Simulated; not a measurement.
# O8Be6Sr2, PBE: a self-consistent calculation at fixed positions

Program: an electronic-structure code (development build), plane waves with its own PAW datasets. The cell is a slab in vacuum. It was generated, and needn't be a real material.

## Input

Lengths are in Å, energies in eV and positions fractional. Keys for the starting density, mixing and convergence are left out.

```yaml
crystal:
  lattice:
    - [4.445208, 0.0, 0.0]
    - [-0.008805, -8.81033, 0.0]
    - [0.0, 0.0, 19.59608261]
  atoms:
    - { symbol: O, position: [0.914388, 0.749011, 0.56504933] }
    - { symbol: O, position: [0.414809, 0.248595, 0.49862898] }
    - { symbol: Be, position: [0.916581, 0.997074, 0.43576174] }
    - { symbol: Be, position: [0.920234, 0.500727, 0.43415495] }
    - { symbol: O, position: [0.587672, 0.996276, 0.5652458] }
    - { symbol: O, position: [0.082796, 0.499139, 0.49963345] }
    - { symbol: O, position: [0.583739, 0.997225, 0.43376016] }
    - { symbol: O, position: [0.576242, 0.495592, 0.56612871] }
    - { symbol: O, position: [0.081947, 0.000454, 0.49962363] }
    - { symbol: O, position: [0.573538, 0.49974, 0.43490032] }
    - { symbol: Sr, position: [0.411604, 0.746951, 0.50010254] }
    - { symbol: Sr, position: [0.911501, 0.250622, 0.56438869] }
    - { symbol: Be, position: [0.424361, 0.426877, 0.50067231] }
    - { symbol: Be, position: [0.416072, 0.069834, 0.49890405] }
    - { symbol: Be, position: [0.91358, 0.927332, 0.56623984] }
    - { symbol: Be, position: [0.907343, 0.566902, 0.56588004] }
kpoints:
  mp_grid: { grid: [4, 2, 1], shift: [0.5, 0.0, 0.0] }
magnetization:
  spin_polarized: false
scf:
  occupations: { method: fermi_dirac, width: 0.041 }
  lower_state_search: "off"
hamiltonian:
  pseudopotentials: { kind: paw }
  xc: pbe
efield:
  axis: 3
  dipole_correction: true
  amplitude: -0.104
basis:
  ecutwfc: 420
```

## Result

- Free energy: -12198.9096 eV per cell, -762.4318 eV per atom (its zero depends on the PAW datasets)
- Energy extrapolated to zero smearing: -12198.9096 eV per cell
- Valence electrons: 80
- k-points at the start of the run: 4
- Spin: not polarised

Electrons near each atom are the smooth valence density's integral over a sphere (radii in Å: O 0.95, Be 1.31, Sr 1.40). The spheres may overlap, only waves up to 11 Å⁻¹ are summed, and the values aren't ionic charges.

| Atom | Electrons |
|---|---|
| O 1 | 5.78 |
| O 2 | 5.81 |
| Be 3 | 4.19 |
| Be 4 | 3.77 |
| O 5 | 5.76 |
| O 6 | 5.92 |
| O 7 | 5.78 |
| O 8 | 5.78 |
| O 9 | 5.94 |
| O 10 | 5.76 |
| Sr 11 | 8.11 |
| Sr 12 | 8.08 |
| Be 13 | 5.22 |
| Be 14 | 4.98 |
| Be 15 | 4.14 |
| Be 16 | 3.94 |

Long-wave Fourier components of the smooth valence density, as its integral over the cell times exp(-iG·r), in electrons:

| h k l | d, Å | Re | Im |
|---|---|---|---|
| 0 0 1 | 19.596 | -75.0 | 6.17 |
| 0 0 2 | 9.798 | 61.5 | -10.9 |
| 0 1 0 | 8.810 | -0.17 | 0.08 |
| 0 1 1 | 8.036 | 0.43 | -0.20 |
| 0 1 -1 | 8.036 | -0.11 | 0.02 |
| 0 1 2 | 6.551 | -0.58 | 0.30 |
| 0 1 -2 | 6.551 | 0.29 | -0.06 |
| 0 0 3 | 6.532 | -42.8 | 13.1 |
| 0 1 3 | 5.247 | 0.56 | -0.30 |
| 0 1 -3 | 5.247 | -0.31 | 0.05 |
| 0 0 4 | 4.899 | 23.5 | -12.6 |
| 1 0 0 | 4.445 | -9.19 | 6.50 |
| 0 2 0 | 4.405 | 12.9 | 0.53 |
| 1 0 1 | 4.335 | 5.80 | -0.65 |

This state isn't known to be the ground state.
